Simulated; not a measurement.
# EuF2, PBE: a self-consistent calculation at fixed positions

Program: an electronic-structure code (development build), plane waves with its own PAW datasets. The cell is disordered. It was generated, and needn't be a real material.

## Input

Lengths are in Å, energies in eV and positions fractional. Keys for the starting density, mixing and convergence are left out.

```yaml
crystal:
  lattice:
    - [4.27572, 0.2207, -1.120738]
    - [-0.06051, 3.848712, 0.563577]
    - [-0.477909, 0.208169, 3.390768]
  atoms:
    - { symbol: Eu, position: [0.300481, 0.9296, 0.788433] }
    - { symbol: F, position: [0.008887, 0.384146, 0.039872] }
    - { symbol: F, position: [0.633301, 0.463032, 0.607959] }
kpoints:
  mp_grid: { grid: [5, 5, 6], shift: [0.5, 0.5, 0.5] }
magnetization:
  spin_polarized: false
scf:
  occupations: { method: fermi_dirac }
  lower_state_search: "off"
hamiltonian:
  pseudopotentials: { kind: paw }
  xc: pbe
basis:
  ecutwfc: 420
```

## Result

- Free energy: -10377.6680 eV per cell, -3459.2227 eV per atom (its zero depends on the PAW datasets)
- Energy extrapolated to zero smearing: -10377.2369 eV per cell
- Valence electrons: 31
- k-points at the start of the run: 75
- Spin: not polarised

Electrons near each atom are the smooth valence density's integral over a sphere (radii in Å: Eu 1.40, F 0.96). The spheres may overlap, only waves up to 11 Å⁻¹ are summed, and the values aren't ionic charges.

| Atom | Electrons |
|---|---|
| Eu 1 | 14.67 |
| F 2 | 6.70 |
| F 3 | 6.70 |

Long-wave Fourier components of the smooth valence density, as its integral over the cell times exp(-iG·r), in electrons:

| h k l | d, Å | Re | Im |
|---|---|---|---|
| 1 0 0 | 4.076 | -1.77 | -7.27 |
| 0 1 0 | 3.794 | -0.14 | -0.56 |
| 1 0 -1 | 3.117 | 1.14 | 0.95 |
| 0 0 1 | 3.092 | 3.39 | 11.7 |
| 1 1 0 | 2.901 | 1.42 | -15.9 |
| 0 1 1 | 2.708 | -1.70 | 4.13 |
| 1 -1 0 | 2.667 | -7.13 | -7.18 |
| 1 -1 -1 | 2.621 | -16.5 | 8.75 |
| 1 1 -1 | 2.240 | -13.7 | -6.42 |
| 0 1 -1 | 2.173 | 4.63 | -5.52 |
| 2 0 -1 | 2.124 | 4.39 | 10.2 |
| 1 0 1 | 2.101 | 9.82 | -8.99 |
| 2 0 0 | 2.038 | -1.37 | -0.85 |
| 1 1 1 | 2.010 | 1.20 | 1.52 |

This state isn't known to be the ground state.
